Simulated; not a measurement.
# PrO6C3H3, PBE: a self-consistent calculation at fixed positions

Program: an electronic-structure code (development build), plane waves with its own PAW datasets. The cell is strained, with displaced atoms. It was generated, and needn't be a real material.

## Input

Lengths are in Å, energies in eV and positions fractional. Keys for the starting density, mixing and convergence are left out.

```yaml
crystal:
  lattice:
    - [5.198113, 3.017221, 1.35584]
    - [-5.20179, 3.033402, 1.333696]
    - [0.012174, -6.053009, 1.350178]
  atoms:
    - { symbol: Pr, position: [0.484828, 0.476992, 0.498267] }
    - { symbol: O, position: [0.353484, 0.372947, 0.777384] }
    - { symbol: O, position: [0.759507, 0.357377, 0.338999] }
    - { symbol: O, position: [0.364472, 0.735664, 0.352326] }
    - { symbol: O, position: [0.078887, 0.085209, 0.823553] }
    - { symbol: O, position: [0.825294, 0.0614, 0.073437] }
    - { symbol: O, position: [0.075283, 0.826816, 0.064621] }
    - { symbol: C, position: [0.12614, 0.11243, 0.660745] }
    - { symbol: C, position: [0.689824, 0.146368, 0.136603] }
    - { symbol: C, position: [0.098867, 0.645989, 0.077937] }
    - { symbol: H, position: [0.873022, 0.877867, 0.353618] }
    - { symbol: H, position: [0.373413, 0.898754, 0.890263] }
    - { symbol: H, position: [0.872959, 0.368831, 0.880873] }
kpoints:
  mp_grid: { grid: [5, 5, 5], shift: [0.5, 0.0, 0.5] }
magnetization:
  spin_polarized: false
scf:
  occupations: { method: fermi_dirac }
  lower_state_search: "off"
hamiltonian:
  pseudopotentials: { kind: paw }
  xc: pbe
basis:
  ecutwfc: 420
```

## Result

- Free energy: -11137.8490 eV per cell, -856.7576 eV per atom (its zero depends on the PAW datasets)
- Energy extrapolated to zero smearing: -11137.5909 eV per cell
- Valence electrons: 64
- k-points at the start of the run: 63
- Spin: not polarised

Electrons near each atom are the smooth valence density's integral over a sphere (radii in Å: Pr 1.40, O 0.95, C 1.06, H 0.66). The spheres may overlap, only waves up to 11 Å⁻¹ are summed, and the values aren't ionic charges.

| Atom | Electrons |
|---|---|
| Pr 1 | 10.37 |
| O 2 | 6.21 |
| O 3 | 6.37 |
| O 4 | 5.79 |
| O 5 | 6.05 |
| O 6 | 6.01 |
| O 7 | 6.06 |
| C 8 | 6.35 |
| C 9 | 6.62 |
| C 10 | 5.40 |
| H 11 | 0.84 |
| H 12 | 0.84 |
| H 13 | 0.96 |

Long-wave Fourier components of the smooth valence density, as its integral over the cell times exp(-iG·r), in electrons:

| h k l | d, Å | Re | Im |
|---|---|---|---|
| 0 1 -1 | 5.238 | 8.07 | 0.53 |
| 1 0 -1 | 5.224 | 6.65 | -0.11 |
| 1 -1 0 | 5.200 | 8.85 | 0.91 |
| 0 0 1 | 3.692 | 2.55 | -3.58 |
| 1 0 0 | 3.691 | 1.37 | -4.03 |
| 0 1 0 | 3.682 | -0.25 | -4.68 |
| 1 1 -2 | 3.026 | -6.92 | 4.84 |
| 1 -1 1 | 3.018 | -4.18 | 16.1 |
| 1 1 -1 | 3.016 | -4.10 | 16.5 |
| 1 -2 1 | 3.012 | -8.46 | -0.80 |
| 2 -1 -1 | 3.004 | -7.26 | -0.75 |
| 1 -1 -1 | 3.003 | -4.76 | -16.7 |
| 0 2 -2 | 2.619 | 12.6 | 1.63 |
| 0 1 -2 | 2.619 | -1.82 | 12.7 |

This state isn't known to be the ground state.
